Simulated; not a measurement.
# Hg3Sr3O6, revPBE: a self-consistent calculation at fixed positions

Program: an electronic-structure code (development build), plane waves with its own PAW datasets. The cell is a known structure type with other elements put in, at an estimated volume, with no exact symmetry. It was generated, and needn't be a real material.

## Input

Lengths are in Å, energies in eV and positions fractional. Keys for the starting density, mixing and convergence are left out.

```yaml
crystal:
  lattice:
    - [3.80385224, 0.0079307, -0.01007079]
    - [-1.89505838, 3.28788204, 0.00102247]
    - [-0.04989436, -0.02295894, 18.75299463]
  atoms:
    - { symbol: Hg, position: [0.388636, 0.006233, 0.668266] }
    - { symbol: Hg, position: [0.001812, 0.375592, 0.335219] }
    - { symbol: Hg, position: [0.617628, 0.617276, 0.00416] }
    - { symbol: Sr, position: [0.36227, 0.006371, 0.168076] }
    - { symbol: Sr, position: [0.051506, 0.413434, 0.832689] }
    - { symbol: Sr, position: [0.647383, 0.621396, 0.503605] }
    - { symbol: O, position: [0.609476, 0.602115, 0.114542] }
    - { symbol: O, position: [0.381038, 0.043851, 0.765974] }
    - { symbol: O, position: [0.000155, 0.368529, 0.433586] }
    - { symbol: O, position: [0.600935, 0.610366, 0.903727] }
    - { symbol: O, position: [0.000476, 0.366235, 0.226432] }
    - { symbol: O, position: [0.347427, 0.98657, 0.561702] }
kpoints:
  mp_grid: { grid: [6, 6, 1], shift: [0.5, 0.0, 0.5] }
magnetization:
  spin_polarized: false
scf:
  occupations: { method: fermi_dirac }
  lower_state_search: "off"
hamiltonian:
  pseudopotentials: { kind: paw }
  xc: revpbe
basis:
  ecutwfc: 420
```

## Result

- Free energy: -55534.8470 eV per cell, -4627.9039 eV per atom (its zero depends on the PAW datasets)
- Energy extrapolated to zero smearing: -55534.8468 eV per cell
- Valence electrons: 126
- k-points at the start of the run: 18
- Spin: not polarised

Electrons near each atom are the smooth valence density's integral over a sphere (radii in Å: Hg 1.40, Sr 1.40, O 0.95). The spheres may overlap, only waves up to 11 Å⁻¹ are summed, and the values aren't ionic charges.

| Atom | Electrons |
|---|---|
| Hg 1 | 19.04 |
| Hg 2 | 18.98 |
| Hg 3 | 18.88 |
| Sr 4 | 8.28 |
| Sr 5 | 8.16 |
| Sr 6 | 8.17 |
| O 7 | 5.64 |
| O 8 | 5.76 |
| O 9 | 5.75 |
| O 10 | 5.73 |
| O 11 | 5.64 |
| O 12 | 5.67 |

Long-wave Fourier components of the smooth valence density, as the integral over the cell of the density times exp(-iG·r), in electrons:

| h k l | d, Å | Re | Im |
|---|---|---|---|
| 0 0 1 | 18.753 | -0.25 | -0.84 |
| 0 0 2 | 9.376 | -0.58 | -1.61 |
| 0 0 3 | 6.251 | 15.8 | -1.52 |
| 0 0 4 | 4.688 | -0.13 | 1.61 |
| 0 0 5 | 3.751 | 0.98 | 3.38 |
| 1 0 0 | 3.300 | -12.6 | -2.54 |
| 0 1 0 | 3.292 | -13.6 | -2.33 |
| 1 -1 0 | 3.288 | -9.79 | -1.08 |
| 1 0 -1 | 3.253 | -25.6 | 38.0 |
| 1 0 1 | 3.246 | -4.63 | -9.62 |
| 0 1 -1 | 3.244 | -5.86 | -6.96 |
| 0 1 1 | 3.241 | -23.7 | 38.4 |
| 1 -1 -1 | 3.240 | 8.03 | 1.16 |
| 1 -1 1 | 3.236 | 46.0 | 0.18 |

This state isn't known to be the ground state.
